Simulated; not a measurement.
# CoF6Nb, r2SCAN +U: a self-consistent calculation at fixed positions

Program: an electronic-structure code (development build), plane waves with its own PAW datasets. The cell is a known structure type with other elements put in, at an estimated volume. It was generated, and needn't be a real material. It carries a charge of -2 e.

## Input

Lengths are in Å, energies in eV and positions fractional. Keys for the starting density, mixing and convergence are left out.

```yaml
crystal:
  lattice:
    - [3.48580277, 2.0125301, 2.4113191]
    - [-3.48580277, 2.0125301, 2.4113191]
    - [0.0, -4.02506119, 2.4113191]
  atoms:
    - { symbol: Co, position: [0.0, 0.0, 0.0] }
    - { symbol: F, position: [0.208, 0.5809, 0.3068] }
    - { symbol: F, position: [0.3068, 0.208, 0.5809] }
    - { symbol: F, position: [0.5809, 0.3068, 0.208] }
    - { symbol: F, position: [0.792, 0.4191, 0.6932] }
    - { symbol: F, position: [0.6932, 0.792, 0.4191] }
    - { symbol: F, position: [0.4191, 0.6932, 0.792] }
    - { symbol: Nb, position: [0.5, 0.5, 0.5] }
kpoints:
  mp_grid: { grid: [4, 4, 4], shift: [0.5, 0.5, 0.5] }
magnetization:
  spin_polarized: true
scf:
  occupations: { method: fermi_dirac, width: 0.0758 }
hamiltonian:
  pseudopotentials: { kind: paw }
  xc: r2scan
  hubbard:
    projectors: all-electron-ortho-atomic
    sites:
      - { species: Co, l: d, u_eff: 1.15 }
      - { species: Nb, l: d, u_eff: 0.52 }
total_charge: -2
basis:
  ecutwfc: 500
```

## Result

- Free energy: -14529.9549 eV per cell, -1816.2444 eV per atom (its zero depends on the PAW datasets)
- Energy extrapolated to zero smearing: -14529.9547 eV per cell
- Valence electrons: 74
- k-points at the start of the run: 32 (the crystal's symmetry wasn't imposed)
- Spin: collinear
- Total spin moment of the cell: about 2.0 μB

Electrons near each atom are the smooth valence density's integral over a sphere (radii in Å: Co 1.39, F 0.96, Nb 1.40). The spheres may overlap, only waves up to 11 Å⁻¹ are summed, and the values aren't ionic charges. The spin moments are the program's own, from other spheres that don't overlap.

| Atom | Electrons | Spin moment, μB |
|---|---|---|
| Co 1 | 16.29 | 1.97 |
| F 2 | 7.04 | 0.00 |
| F 3 | 7.04 | 0.00 |
| F 4 | 7.04 | 0.00 |
| F 5 | 7.04 | 0.00 |
| F 6 | 7.04 | 0.00 |
| F 7 | 7.04 | 0.00 |
| Nb 8 | 17.31 | -0.01 |

Long-wave Fourier components of the smooth valence density, as the integral over the cell of the density times exp(-iG·r), in electrons:

| h k l | d, Å | Re | Im |
|---|---|---|---|
| 0 0 1 | 4.635 | -6.54 | 0.00 |
| 0 1 0 | 4.635 | -6.54 | 0.00 |
| 1 0 0 | 4.635 | -6.54 | 0.00 |
| 0 1 -1 | 3.486 | 21.0 | 0.00 |
| 1 0 -1 | 3.486 | 21.0 | 0.00 |
| 1 -1 0 | 3.486 | 21.0 | 0.00 |
| 1 1 0 | 3.103 | 20.0 | 0.00 |
| 0 1 1 | 3.103 | 20.0 | 0.00 |
| 1 0 1 | 3.103 | 20.0 | 0.00 |
| 1 1 -1 | 2.786 | 0.62 | 0.00 |
| 1 -1 -1 | 2.786 | 0.60 | 0.00 |
| 1 -1 1 | 2.786 | 0.59 | 0.00 |
| 1 1 1 | 2.411 | 29.5 | 0.00 |
| 0 0 2 | 2.318 | 5.72 | 0.00 |

This state isn't known to be the ground state.
